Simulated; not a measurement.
# TbO2, PBE +U: a self-consistent calculation at fixed positions

Program: an electronic-structure code (development build), plane waves with its own PAW datasets. The cell is a known structure type with other elements put in, at an estimated volume. It was generated, and needn't be a real material.

## Input

Lengths are in Å, energies in eV and positions fractional. Keys for the starting density, mixing and convergence are left out.

```yaml
crystal:
  lattice:
    - [0.0, 2.55103187, 2.55103187]
    - [2.55103187, 0.0, 2.55103187]
    - [2.55103187, 2.55103187, 0.0]
  atoms:
    - { symbol: Tb, position: [0.0, 0.0, 0.0], spin: -4.26 }
    - { symbol: O, position: [0.25, 0.25, 0.25], spin: 0.6 }
    - { symbol: O, position: [0.75, 0.75, 0.75], spin: 0.6 }
kpoints:
  mp_grid: { grid: [6, 6, 6], shift: [0.0, 0.0, 0.0] }
magnetization:
  spin_polarized: true
scf:
  occupations: { method: gaussian, width: 0.0511 }
  lower_state_search: "off"
hamiltonian:
  pseudopotentials: { kind: paw }
  xc: pbe
  hubbard:
    projectors: all-electron-ortho-atomic
    sites: [{ species: Tb, l: f, u_eff: 2.97 }]
basis:
  ecutwfc: 420
```

## Result

- Free energy: -11081.4477 eV per cell, -3693.8159 eV per atom (its zero depends on the PAW datasets)
- Valence electrons: 31
- Spin: collinear
- Total spin moment of the cell: about -7.0 μB

Electrons near each atom are the smooth valence density's integral over a sphere (radii in Å: Tb 1.40, O 0.95). The spheres may overlap, only waves up to 11 Å⁻¹ are summed, and the values aren't ionic charges. The spin moments are the program's own, from other spheres that don't overlap.

| Atom | Electrons | Spin moment, μB |
|---|---|---|
| Tb 1 | 17.11 | -6.38 |
| O 2 | 5.79 | -0.25 |
| O 3 | 5.79 | -0.25 |

Eigenvalues of the Hubbard occupation matrices (spin up; spin down):

- Tb 1 4f: 0.04 0.04 0.04 0.10 0.10 0.10 0.26; 1.00 1.00 1.00 1.00 1.00 1.00 1.00

Long-wave Fourier components of the smooth valence density, as its integral over the cell times exp(-iG·r), in electrons:

| h k l | d, Å | Re | Im |
|---|---|---|---|
| 0 0 1 | 2.946 | 11.3 | 0.00 |
| 0 1 0 | 2.946 | 11.3 | 0.00 |
| 1 0 0 | 2.946 | 11.3 | 0.00 |
| 1 1 1 | 2.946 | 11.3 | 0.00 |
| 0 1 1 | 2.551 | 1.81 | 0.00 |
| 1 0 1 | 2.551 | 1.81 | 0.00 |
| 1 1 0 | 2.551 | 1.81 | 0.00 |
| 1 2 1 | 1.804 | 11.6 | 0.00 |
| 2 1 1 | 1.804 | 11.6 | 0.00 |
| 0 1 -1 | 1.804 | 11.6 | 0.00 |
| 1 0 -1 | 1.804 | 11.6 | 0.00 |
| 1 1 2 | 1.804 | 11.6 | 0.00 |
| 1 -1 0 | 1.804 | 11.6 | 0.00 |
| 0 1 2 | 1.538 | 4.71 | 0.00 |

This state isn't known to be the ground state. An open f shell has many self-consistent states, and a run often ends in a higher one.
